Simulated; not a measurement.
# Gd3GaBr3, r2SCAN: a self-consistent calculation at fixed positions

Program: an electronic-structure code (development build), plane waves with its own PAW datasets. The cell is a known structure type with other elements put in, then strained and with its atoms displaced. It was generated, and needn't be a real material.

## Input

Lengths are in Å, energies in eV and positions fractional. Keys for the starting density, mixing and convergence are left out.

```yaml
crystal:
  lattice:
    - [6.097019, 0.004074, -0.015106]
    - [0.004074, 6.048126, -0.012278]
    - [-0.015106, -0.012278, 6.059582]
  atoms:
    - { symbol: Gd, position: [0.480233, 0.488052, 0.982682] }
    - { symbol: Gd, position: [0.991995, 0.452117, 0.52105] }
    - { symbol: Gd, position: [0.545044, 0.992646, 0.5195] }
    - { symbol: Ga, position: [0.490533, 0.532856, 0.459971] }
    - { symbol: Br, position: [0.443595, 0.010727, 0.984433] }
    - { symbol: Br, position: [0.03239, 0.476742, 0.065883] }
    - { symbol: Br, position: [0.003537, 0.008642, 0.520047] }
kpoints:
  mp_grid: { grid: [3, 3, 3], shift: [0.0, 0.5, 0.0] }
magnetization:
  spin_polarized: false
scf:
  occupations: { method: fermi_dirac, width: 0.0881 }
  lower_state_search: standard
hamiltonian:
  pseudopotentials: { kind: paw }
  xc: r2scan
basis:
  ecutwfc: 500
```

## Result

- Free energy: -40193.7847 eV per cell, -5741.9692 eV per atom (its zero depends on the PAW datasets)
- Energy extrapolated to zero smearing: -40193.6378 eV per cell
- Valence electrons: 88
- k-points at the start of the run: 14
- Spin: not polarised

Electrons near each atom are the smooth valence density's integral over a sphere (radii in Å: Gd 1.40, Ga 1.40, Br 1.40). The spheres may overlap, only waves up to 11 Å⁻¹ are summed, and the values aren't ionic charges.

| Atom | Electrons |
|---|---|
| Gd 1 | 15.83 |
| Gd 2 | 15.87 |
| Gd 3 | 15.84 |
| Ga 4 | 12.10 |
| Br 5 | 6.17 |
| Br 6 | 6.19 |
| Br 7 | 6.22 |

Long-wave Fourier components of the smooth valence density, as its integral over the cell times exp(-iG·r), in electrons:

| h k l | d, Å | Re | Im |
|---|---|---|---|
| 1 0 0 | 6.097 | -20.6 | -0.82 |
| 0 0 1 | 6.059 | -21.5 | 1.54 |
| 0 1 0 | 6.048 | -20.5 | -4.06 |
| 1 0 -1 | 4.309 | -7.06 | -7.52 |
| 1 1 0 | 4.297 | -5.95 | -1.79 |
| 1 -1 0 | 4.291 | -5.51 | 11.0 |
| 0 1 -1 | 4.289 | -8.44 | -4.49 |
| 1 0 1 | 4.287 | -8.44 | -8.06 |
| 0 1 1 | 4.272 | -6.56 | 3.53 |
| 1 1 -1 | 3.515 | 14.2 | 6.98 |
| 1 -1 -1 | 3.503 | 14.5 | -6.72 |
| 1 -1 1 | 3.501 | 15.3 | -11.6 |
| 1 1 1 | 3.494 | 13.8 | 2.08 |
| 2 0 0 | 3.049 | 47.2 | -0.36 |

This state isn't known to be the ground state.
